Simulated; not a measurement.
# TiZnCu, r2SCAN: a self-consistent calculation at fixed positions

Program: an electronic-structure code (development build), plane waves with its own PAW datasets. The cell is a known structure type with other elements put in, then strained and with its atoms displaced. It was generated, and needn't be a real material.

## Input

Lengths are in Å, energies in eV and positions fractional. Keys for the starting density, mixing and convergence are left out.

```yaml
crystal:
  lattice:
    - [-0.098885, 2.818517, 2.933696]
    - [2.778178, -0.045691, 2.880502]
    - [2.807381, 2.794527, -0.074894]
  atoms:
    - { symbol: Ti, position: [0.784353, 0.8013, 0.72134] }
    - { symbol: Zn, position: [0.257111, 0.250966, 0.273548] }
    - { symbol: Cu, position: [0.045016, 0.987162, 0.008422] }
kpoints:
  mp_grid: { grid: [5, 5, 5], shift: [0.0, 0.0, 0.5] }
magnetization:
  spin_polarized: false
scf:
  occupations: { method: fermi_dirac, width: 0.1258 }
  lower_state_search: "off"
hamiltonian:
  pseudopotentials: { kind: paw }
  xc: r2scan
basis:
  ecutwfc: 500
```

## Result

- Free energy: -12460.8984 eV per cell, -4153.6328 eV per atom (its zero depends on the PAW datasets)
- Energy extrapolated to zero smearing: -12460.8147 eV per cell
- Valence electrons: 43
- k-points at the start of the run: 63
- Spin: not polarised

Electrons near each atom are the smooth valence density's integral over a sphere (radii in Å: Ti 1.40, Zn 1.40, Cu 1.40). The spheres may overlap, only waves up to 11 Å⁻¹ are summed, and the values aren't ionic charges.

| Atom | Electrons |
|---|---|
| Ti 1 | 10.82 |
| Zn 2 | 11.55 |
| Cu 3 | 19.03 |

Long-wave Fourier components of the smooth valence density, as its integral over the cell times exp(-iG·r), in electrons:

| h k l | d, Å | Re | Im |
|---|---|---|---|
| 1 0 0 | 3.382 | 16.0 | -5.57 |
| 0 0 1 | 3.342 | 12.5 | -1.99 |
| 0 1 0 | 3.302 | 17.5 | -0.27 |
| 1 1 1 | 3.230 | 13.6 | -2.30 |
| 1 1 0 | 2.942 | -0.30 | 1.17 |
| 0 1 1 | 2.840 | -0.71 | 2.62 |
| 1 0 1 | 2.829 | -1.49 | -2.85 |
| 1 0 -1 | 2.090 | 22.6 | -3.92 |
| 0 1 -1 | 2.048 | 22.2 | 0.04 |
| 2 1 1 | 2.031 | 20.2 | -10.1 |
| 1 -1 0 | 2.029 | 22.1 | -3.78 |
| 1 2 1 | 1.999 | 21.1 | -6.30 |
| 1 1 2 | 1.980 | 21.2 | -6.36 |
| 2 1 0 | 1.784 | 6.74 | -2.02 |

This state isn't known to be the ground state.
